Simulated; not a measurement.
# S4Na2Nb2, PBE: a self-consistent calculation at fixed positions

Program: an electronic-structure code (development build), plane waves with its own PAW datasets. The cell is a known structure type with other elements put in, at an estimated volume. It was generated, and needn't be a real material.

## Input

Lengths are in Å, energies in eV and positions fractional. Keys for the starting density, mixing and convergence are left out.

```yaml
crystal:
  lattice:
    - [1.58037, 2.737276, 0.0]
    - [-1.58037, 2.737276, 0.0]
    - [0.0, 0.0, 15.326514]
  atoms:
    - { symbol: S, position: [0.3333, 0.3334, 0.153] }
    - { symbol: S, position: [0.6666, 0.6667, 0.653] }
    - { symbol: S, position: [0.3333, 0.3334, 0.347] }
    - { symbol: S, position: [0.6667, 0.6667, 0.847] }
    - { symbol: Na, position: [0.0, 0.0, 0.0] }
    - { symbol: Na, position: [0.0, 0.0, 0.5] }
    - { symbol: Nb, position: [0.0, 0.0, 0.25] }
    - { symbol: Nb, position: [0.0, 0.0, 0.75] }
kpoints:
  mp_grid: { grid: [7, 7, 2], shift: [0.0, 0.0, 0.0] }
magnetization:
  spin_polarized: false
scf:
  occupations: { method: fermi_dirac, width: 0.0485 }
  lower_state_search: "off"
hamiltonian:
  pseudopotentials: { kind: paw }
  xc: pbe
basis:
  ecutwfc: 420
```

## Result

- Free energy: -15693.3598 eV per cell, -1961.6700 eV per atom (its zero depends on the PAW datasets)
- Energy extrapolated to zero smearing: -15693.3594 eV per cell
- Valence electrons: 68
- k-points at the start of the run: 32
- Spin: not polarised

Electrons near each atom are the smooth valence density's integral over a sphere (radii in Å: S 1.32, Na 1.40, Nb 1.40). The spheres may overlap, only waves up to 11 Å⁻¹ are summed, and the values aren't ionic charges.

| Atom | Electrons |
|---|---|
| S 1 | 5.74 |
| S 2 | 5.74 |
| S 3 | 5.74 |
| S 4 | 5.74 |
| Na 5 | 8.29 |
| Na 6 | 8.29 |
| Nb 7 | 12.05 |
| Nb 8 | 12.05 |

Long-wave Fourier components of the smooth valence density, as its integral over the cell times exp(-iG·r), in electrons:

| h k l | d, Å | Re | Im |
|---|---|---|---|
| 0 0 2 | 7.663 | -13.9 | 0.00 |
| 0 0 4 | 3.832 | 20.2 | 0.00 |
| 0 1 0 | 2.737 | 20.6 | 0.00 |
| 1 0 0 | 2.737 | 20.6 | 0.00 |
| 1 1 0 | 2.737 | 20.6 | 0.00 |
| 0 1 1 | 2.695 | -6.14 | 0.00 |
| 0 1 -1 | 2.695 | 6.14 | 0.00 |
| 1 0 1 | 2.695 | -6.14 | 0.00 |
| 1 0 -1 | 2.695 | 6.14 | 0.00 |
| 1 1 1 | 2.695 | 6.14 | 0.00 |
| 1 1 -1 | 2.695 | -6.14 | 0.00 |
| 0 1 2 | 2.578 | 2.48 | 0.00 |
| 0 1 -2 | 2.578 | 2.48 | 0.00 |
| 1 0 2 | 2.578 | 2.48 | 0.00 |

This state isn't known to be the ground state.
